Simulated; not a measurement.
# Y2Ge4Rh4, a composed functional: a self-consistent calculation at fixed positions

Program: an electronic-structure code (development build), plane waves with its own PAW datasets. The cell is disordered. It was generated, and needn't be a real material.

## Input

Lengths are in Å, energies in eV and positions fractional. Keys for the starting density, mixing and convergence are left out.

```yaml
crystal:
  lattice:
    - [6.202321, -0.051151, 0.46553]
    - [-0.736067, 6.249594, -0.218068]
    - [0.71657, -0.924158, 5.164055]
  atoms:
    - { symbol: "Y", position: [0.821392, 0.845596, 0.487926] }
    - { symbol: "Y", position: [0.51328, 0.729402, 0.033172] }
    - { symbol: Ge, position: [0.97854, 0.713771, 0.929826] }
    - { symbol: Ge, position: [0.031534, 0.106654, 0.987004] }
    - { symbol: Ge, position: [0.098327, 0.48908, 0.17941] }
    - { symbol: Ge, position: [0.833292, 0.310786, 0.786569] }
    - { symbol: Rh, position: [0.307683, 0.627468, 0.557202] }
    - { symbol: Rh, position: [0.726346, 0.290911, 0.340823] }
    - { symbol: Rh, position: [0.346306, 0.069442, 0.528037] }
    - { symbol: Rh, position: [0.435085, 0.230167, 0.015092] }
kpoints:
  mp_grid: { grid: [3, 3, 4], shift: [0.0, 0.5, 0.0] }
magnetization:
  spin_polarized: false
scf:
  occupations: { method: gaussian, width: 0.0314 }
  lower_state_search: "off"
hamiltonian:
  pseudopotentials: { kind: paw }
  xc: { exchange: { pbe: 0.22, rpw86: 0.78 }, correlation: pbe }
basis:
  ecutwfc: 420
```

## Result

- Free energy: -50783.9906 eV per cell, -5078.3991 eV per atom (its zero depends on the PAW datasets)
- Energy extrapolated to zero smearing: -50783.9886 eV per cell
- Valence electrons: 146
- k-points at the start of the run: 19
- Spin: not polarised

Electrons near each atom are the smooth valence density's integral over a sphere (radii in Å: Y 1.40, Ge 1.40, Rh 1.40). The spheres may overlap, only waves up to 11 Å⁻¹ are summed, and the values aren't ionic charges.

| Atom | Electrons |
|---|---|
| Y 1 | 8.87 |
| Y 2 | 8.91 |
| Ge 3 | 13.34 |
| Ge 4 | 13.25 |
| Ge 5 | 13.25 |
| Ge 6 | 13.08 |
| Rh 7 | 16.16 |
| Rh 8 | 16.23 |
| Rh 9 | 16.01 |
| Rh 10 | 16.22 |

Long-wave Fourier components of the smooth valence density, as its integral over the cell times exp(-iG·r), in electrons:

| h k l | d, Å | Re | Im |
|---|---|---|---|
| 0 1 0 | 6.116 | -5.15 | -17.1 |
| 1 0 0 | 6.060 | 6.22 | -6.11 |
| 0 0 1 | 5.070 | 9.49 | -1.21 |
| 1 -1 0 | 4.500 | -19.1 | -8.52 |
| 0 1 -1 | 4.361 | 3.21 | -15.7 |
| 1 0 1 | 4.306 | 18.9 | 6.79 |
| 1 1 0 | 4.134 | 4.64 | 6.54 |
| 1 -1 1 | 3.982 | 18.1 | -0.20 |
| 1 0 -1 | 3.574 | 15.5 | -0.79 |
| 0 1 1 | 3.565 | -9.91 | -0.94 |
| 1 1 -1 | 3.218 | -15.5 | -3.08 |
| 1 1 1 | 3.190 | -0.37 | 8.86 |
| 0 2 0 | 3.058 | -24.4 | -18.8 |
| 2 0 0 | 3.030 | 3.82 | 23.5 |

This state isn't known to be the ground state.
